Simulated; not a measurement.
# LaMn2Sb2, PBEsol +U: a self-consistent calculation at fixed positions

Program: an electronic-structure code (development build), plane waves with its own PAW datasets. The cell is a known structure type with other elements put in, then strained and with its atoms displaced. It was generated, and needn't be a real material.

## Input

Lengths are in Å, energies in eV and positions fractional. Keys for the starting density, mixing and convergence are left out.

```yaml
crystal:
  lattice:
    - [4.618788, -0.008336, 0.056509]
    - [-2.316613, 3.83216, -0.181297]
    - [0.092962, -0.290714, 7.627036]
  atoms:
    - { symbol: La, position: [0.997937, 0.021997, 0.022281] }
    - { symbol: Mn, position: [0.299116, 0.671757, 0.608383], spin: 4.5, spin_axis: [1.0, 0.0, 0.0] }
    - { symbol: Mn, position: [0.709546, 0.32929, 0.365134], spin: 4.5, spin_axis: [-0.5, 0.86602, 0.0] }
    - { symbol: Sb, position: [0.326435, 0.631631, 0.261637] }
    - { symbol: Sb, position: [0.698571, 0.364315, 0.736311] }
kpoints:
  mp_grid: { grid: [5, 5, 3], shift: [0.0, 0.0, 0.0] }
magnetization:
  noncollinear: true
  spin_orbit: false
scf:
  occupations: { method: gaussian, width: 0.0174 }
hamiltonian:
  pseudopotentials: { kind: paw }
  xc: pbesol
  hubbard:
    projectors: all-electron-ortho-atomic
    sites: [{ species: Mn, l: d, u_eff: 1.98 }]
basis:
  ecutwfc: 420
```

## Result

- Free energy: -26713.9334 eV per cell, -5342.7867 eV per atom (its zero depends on the PAW datasets)
- Energy extrapolated to zero smearing: -26713.9332 eV per cell
- Valence electrons: 71
- k-points at the start of the run: 75
- Spin: spinor wavefunctions
- Total spin moment of the cell: about (0.5, -0.3, 0.0) μB

Electrons near each atom are the smooth valence density's integral over a sphere (radii in Å: La 1.40, Mn 1.40, Sb 1.40). The spheres may overlap, only waves up to 11 Å⁻¹ are summed, and the values aren't ionic charges. The spin moments are the program's own, under a smooth weight round each atom that overlaps its neighbours', so an atom can show some of a neighbour's spin and they needn't add up to the total.

| Atom | Electrons | Spin moment (x, y, z), μB |
|---|---|---|
| La 1 | 8.22 | 0.07, -0.04, 0.00 |
| Mn 2 | 14.04 | 3.42, -1.91, 0.00 |
| Mn 3 | 14.08 | -3.27, 1.83, 0.00 |
| Sb 4 | 13.44 | 0.00, 0.00, 0.00 |
| Sb 5 | 13.29 | 0.02, -0.01, 0.00 |

Eigenvalues of the Hubbard occupation matrices (spin and orbital together):

- Mn 2 3d: 0.07 0.07 0.10 0.14 0.17 0.97 0.98 0.99 0.99 0.99
- Mn 3 3d: 0.09 0.10 0.12 0.13 0.22 0.97 0.97 0.98 0.98 0.98

Long-wave Fourier components of the smooth valence density, as its integral over the cell times exp(-iG·r), in electrons:

| h k l | d, Å | Re | Im |
|---|---|---|---|
| 0 0 1 | 7.608 | -13.2 | -2.98 |
| 1 -1 0 | 3.956 | -20.3 | 2.13 |
| 1 0 0 | 3.948 | -9.14 | 0.98 |
| 0 1 0 | 3.819 | -19.7 | -0.97 |
| 0 0 2 | 3.804 | -14.6 | -1.68 |
| 1 -1 1 | 3.601 | 25.0 | -1.49 |
| 1 0 -1 | 3.533 | 13.6 | 0.30 |
| 0 1 -1 | 3.525 | 12.5 | -1.94 |
| 1 0 1 | 3.476 | 6.50 | 1.72 |
| 1 -1 -1 | 3.425 | 9.59 | 0.70 |
| 0 1 1 | 3.312 | 13.8 | -1.43 |
| 1 -1 2 | 2.830 | 21.4 | 1.01 |
| 0 1 -2 | 2.807 | -0.90 | 3.53 |
| 1 0 -2 | 2.766 | 25.4 | -2.94 |

This state isn't known to be the ground state.
